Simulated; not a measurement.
# O10Mo2V2, PBE +U: a self-consistent calculation at fixed positions

Program: an electronic-structure code (development build), plane waves with its own PAW datasets. The cell matches entry 1535988 of the Crystallography Open Database, at 1.041 times its volume per atom.

## Input

Lengths are in Å, energies in eV and positions fractional. Keys for the starting density, mixing and convergence are left out.

```yaml
crystal:
  lattice:
    - [6.69700576, 0.0, 0.0]
    - [0.0, 6.69700576, 0.0]
    - [0.0, 0.0, 4.32217239]
  atoms:
    - { symbol: O, position: [0.25, 0.25, 0.2327], spin: 0.0 }
    - { symbol: O, position: [0.75, 0.75, 0.7673], spin: 0.0 }
    - { symbol: O, position: [0.7034, 0.4623, 0.2597], spin: 0.0 }
    - { symbol: O, position: [0.0377, 0.7034, 0.2597], spin: 0.0 }
    - { symbol: O, position: [0.7966, 0.0377, 0.2597], spin: 0.0 }
    - { symbol: O, position: [0.4623, 0.7966, 0.2597], spin: 0.0 }
    - { symbol: O, position: [0.2966, 0.5377, 0.7403], spin: 0.0 }
    - { symbol: O, position: [0.9623, 0.2966, 0.7403], spin: 0.0 }
    - { symbol: O, position: [0.2034, 0.9623, 0.7403], spin: 0.0 }
    - { symbol: O, position: [0.5377, 0.2034, 0.7403], spin: 0.0 }
    - { symbol: Mo, position: [0.25, 0.75, 0.5], spin: 2.0 }
    - { symbol: Mo, position: [0.75, 0.25, 0.5], spin: 2.0 }
    - { symbol: V, position: [0.25, 0.25, 0.8395], spin: -2.0 }
    - { symbol: V, position: [0.75, 0.75, 0.1605], spin: -2.0 }
kpoints:
  mp_grid: { grid: [3, 3, 4], shift: [0.0, 0.0, 0.0] }
magnetization:
  spin_polarized: true
scf:
  occupations: { method: fermi_dirac }
hamiltonian:
  pseudopotentials: { kind: paw }
  xc: pbe
  hubbard:
    projectors: all-electron-ortho-atomic
    sites: [{ species: Mo, l: d, u_eff: 3.07 }]
basis:
  ecutwfc: 420
```

## Result

- Free energy: -21408.6959 eV per cell, -1529.1926 eV per atom (its zero depends on the PAW datasets)
- Energy extrapolated to zero smearing: -21408.6874 eV per cell
- Valence electrons: 114
- k-points at the start of the run: 19 (the crystal's symmetry wasn't imposed)
- Spin: collinear
- Total spin moment of the cell: about 0.0 μB

Electrons near each atom are the smooth valence density's integral over a sphere (radii in Å: O 0.95, Mo 1.40, V 1.40). The spheres may overlap, only waves up to 11 Å⁻¹ are summed, and the values aren't ionic charges. The spin moments are the program's own, from other spheres that don't overlap.

| Atom | Electrons | Spin moment, μB |
|---|---|---|
| O 1 | 5.59 | 0.09 |
| O 2 | 5.59 | -0.09 |
| O 3 | 5.74 | -0.01 |
| O 4 | 5.74 | -0.01 |
| O 5 | 5.74 | -0.01 |
| O 6 | 5.74 | -0.01 |
| O 7 | 5.74 | 0.01 |
| O 8 | 5.74 | 0.01 |
| O 9 | 5.74 | 0.01 |
| O 10 | 5.74 | 0.01 |
| Mo 11 | 14.11 | 0.00 |
| Mo 12 | 14.11 | 0.00 |
| V 13 | 13.10 | -0.62 |
| V 14 | 13.10 | 0.62 |

Long-wave Fourier components of the smooth valence density, as its integral over the cell times exp(-iG·r), in electrons:

| h k l | d, Å | Re | Im |
|---|---|---|---|
| 1 1 0 | 4.736 | -0.98 | 0.00 |
| 1 -1 0 | 4.736 | 0.98 | 0.00 |
| 0 0 1 | 4.322 | -10.4 | 0.00 |
| 0 1 1 | 3.631 | 19.9 | 0.00 |
| 0 1 -1 | 3.631 | -19.9 | 0.00 |
| 1 0 1 | 3.631 | 19.9 | 0.00 |
| 1 0 -1 | 3.631 | -19.9 | 0.00 |
| 0 2 0 | 3.349 | -42.2 | 0.00 |
| 2 0 0 | 3.349 | -42.2 | 0.00 |
| 1 1 1 | 3.192 | -26.5 | 0.00 |
| 1 1 -1 | 3.192 | -26.5 | 0.00 |
| 1 -1 1 | 3.192 | 26.5 | 0.00 |
| 1 -1 -1 | 3.192 | 26.5 | 0.00 |
| 0 2 1 | 2.647 | 4.06 | 0.00 |

This state isn't known to be the ground state.
